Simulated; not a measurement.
# Te3La3Sb2Ni2Sm, revPBE: a self-consistent calculation at fixed positions

Program: an electronic-structure code (development build), plane waves with its own PAW datasets. The cell is a stack of two films. It was generated, and needn't be a real material.

## Input

Lengths are in Å, energies in eV and positions fractional. Keys for the starting density, mixing and convergence are left out.

```yaml
crystal:
  lattice:
    - [5.168228, 0.006855, 0.003506]
    - [1.92055, -3.947515, 0.002495]
    - [0.009978, -0.004419, 14.706284]
  atoms:
    - { symbol: Te, position: [0.258614, 0.704542, 0.053392] }
    - { symbol: Te, position: [0.586045, 0.023406, 0.281902] }
    - { symbol: Te, position: [0.952921, 0.355754, 0.475409] }
    - { symbol: La, position: [0.035379, 0.303271, 0.150404] }
    - { symbol: La, position: [0.302434, 0.677569, 0.382121] }
    - { symbol: La, position: [0.622955, 0.038358, 0.587367] }
    - { symbol: Sb, position: [0.091406, 0.454021, 0.929855] }
    - { symbol: Sb, position: [0.302008, 0.827143, 0.707247] }
    - { symbol: Ni, position: [0.050956, 0.4749, 0.752413] }
    - { symbol: Ni, position: [0.235731, 0.828424, 0.902876] }
    - { symbol: Sm, position: [0.675256, 0.149756, 0.817097] }
kpoints:
  mp_grid: { grid: [4, 5, 2], shift: [0.5, 0.0, 0.0] }
magnetization:
  spin_polarized: false
scf:
  occupations: { method: fermi_dirac }
  lower_state_search: "off"
hamiltonian:
  pseudopotentials: { kind: paw }
  xc: revpbe
basis:
  ecutwfc: 420
```

## Result

- Free energy: -72650.1101 eV per cell, -6604.5555 eV per atom (its zero depends on the PAW datasets)
- Energy extrapolated to zero smearing: -72649.6542 eV per cell
- Valence electrons: 163
- k-points at the start of the run: 20
- Spin: not polarised

Electrons near each atom are the smooth valence density's integral over a sphere (radii in Å: Te 1.40, La 1.40, Sb 1.40, Ni 1.38, Sm 1.40). The spheres may overlap, only waves up to 11 Å⁻¹ are summed, and the values aren't ionic charges.

| Atom | Electrons |
|---|---|
| Te 1 | 14.60 |
| Te 2 | 14.27 |
| Te 3 | 14.31 |
| La 4 | 8.35 |
| La 5 | 8.32 |
| La 6 | 8.29 |
| Sb 7 | 13.71 |
| Sb 8 | 13.31 |
| Ni 9 | 17.60 |
| Ni 10 | 18.27 |
| Sm 11 | 13.76 |

Long-wave Fourier components of the smooth valence density, as its integral over the cell times exp(-iG·r), in electrons:

| h k l | d, Å | Re | Im |
|---|---|---|---|
| 0 0 1 | 14.706 | 16.2 | 29.6 |
| 0 0 2 | 7.353 | -9.83 | 24.1 |
| 0 0 3 | 4.902 | -4.21 | -7.68 |
| 1 0 0 | 4.650 | 17.3 | -33.4 |
| 1 0 1 | 4.435 | 20.6 | -13.9 |
| 1 0 -1 | 4.433 | -4.28 | -41.9 |
| 1 1 0 | 3.990 | -1.40 | 1.27 |
| 0 1 0 | 3.950 | -4.48 | 7.44 |
| 1 0 2 | 3.932 | 17.2 | -8.11 |
| 1 0 -2 | 3.929 | 9.59 | -14.4 |
| 1 1 1 | 3.852 | 13.6 | 10.7 |
| 1 1 -1 | 3.849 | 15.9 | 5.06 |
| 0 1 1 | 3.815 | -9.44 | 8.22 |
| 0 1 -1 | 3.814 | 0.30 | 23.2 |

This state isn't known to be the ground state.
